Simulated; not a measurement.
# Br8Mo2Hg2, PBE: a self-consistent calculation at fixed positions

Program: an electronic-structure code (development build), plane waves with its own PAW datasets. The cell is a known structure type with other elements put in, then strained and with its atoms displaced. It was generated, and needn't be a real material.

## Input

Lengths are in Å, energies in eV and positions fractional. Keys for the starting density, mixing and convergence are left out.

```yaml
crystal:
  lattice:
    - [0.055809, 8.208768, -0.05549]
    - [7.690911, -4.05239, 0.115437]
    - [2.598528, 0.061713, -6.549041]
  atoms:
    - { symbol: Br, position: [0.174647, 0.174822, 0.967928] }
    - { symbol: Br, position: [0.948346, 0.77102, 0.563777] }
    - { symbol: Br, position: [0.776894, 0.771108, 0.036283] }
    - { symbol: Br, position: [0.988686, 0.186961, 0.452842] }
    - { symbol: Br, position: [0.45761, 0.214164, 0.516366] }
    - { symbol: Br, position: [0.26644, 0.764921, 0.965187] }
    - { symbol: Br, position: [0.49286, 0.7943, 0.461093] }
    - { symbol: Br, position: [0.729901, 0.2477, 0.041749] }
    - { symbol: Mo, position: [0.133703, 0.006681, 0.768177] }
    - { symbol: Mo, position: [0.834398, 0.011801, 0.259304] }
    - { symbol: Hg, position: [0.471814, 0.481227, 0.976108] }
    - { symbol: Hg, position: [0.981961, 0.498214, 0.542084] }
kpoints:
  mp_grid: { grid: [3, 3, 3], shift: [0.0, 0.0, 0.5] }
magnetization:
  spin_polarized: false
scf:
  occupations: { method: fermi_dirac, width: 0.016 }
  lower_state_search: "off"
hamiltonian:
  pseudopotentials: { kind: paw }
  xc: pbe
basis:
  ecutwfc: 420
```

## Result

- Free energy: -59804.9060 eV per cell, -4983.7422 eV per atom (its zero depends on the PAW datasets)
- Energy extrapolated to zero smearing: -59804.8982 eV per cell
- Valence electrons: 124
- k-points at the start of the run: 14
- Spin: not polarised

Electrons near each atom are the smooth valence density's integral over a sphere (radii in Å: Br 1.40, Mo 1.40, Hg 1.40). The spheres may overlap, only waves up to 11 Å⁻¹ are summed, and the values aren't ionic charges.

| Atom | Electrons |
|---|---|
| Br 1 | 6.28 |
| Br 2 | 6.08 |
| Br 3 | 6.02 |
| Br 4 | 6.17 |
| Br 5 | 5.99 |
| Br 6 | 5.94 |
| Br 7 | 5.98 |
| Br 8 | 5.99 |
| Mo 9 | 12.41 |
| Mo 10 | 12.37 |
| Hg 11 | 18.48 |
| Hg 12 | 18.49 |

Long-wave Fourier components of the smooth valence density, as its integral over the cell times exp(-iG·r), in electrons:

| h k l | d, Å | Re | Im |
|---|---|---|---|
| 0 1 0 | 7.207 | -1.42 | -2.74 |
| 1 0 0 | 7.156 | 16.5 | 1.36 |
| 1 -1 0 | 7.109 | 16.6 | 0.56 |
| 0 0 1 | 6.578 | 1.41 | 6.65 |
| 0 1 1 | 6.057 | -3.58 | -8.53 |
| 1 0 1 | 5.378 | -7.47 | -1.01 |
| 1 -1 -1 | 5.281 | 8.01 | -1.44 |
| 1 -1 1 | 4.474 | 50.2 | 2.18 |
| 1 0 -1 | 4.441 | -47.6 | -10.4 |
| 0 1 -1 | 4.171 | 0.68 | 5.32 |
| 1 1 1 | 4.162 | 46.1 | 0.75 |
| 1 1 0 | 4.160 | 11.3 | 0.65 |
| 1 -2 0 | 4.133 | 14.3 | 6.26 |
| 2 -1 0 | 4.104 | -27.3 | -6.75 |

This state isn't known to be the ground state.
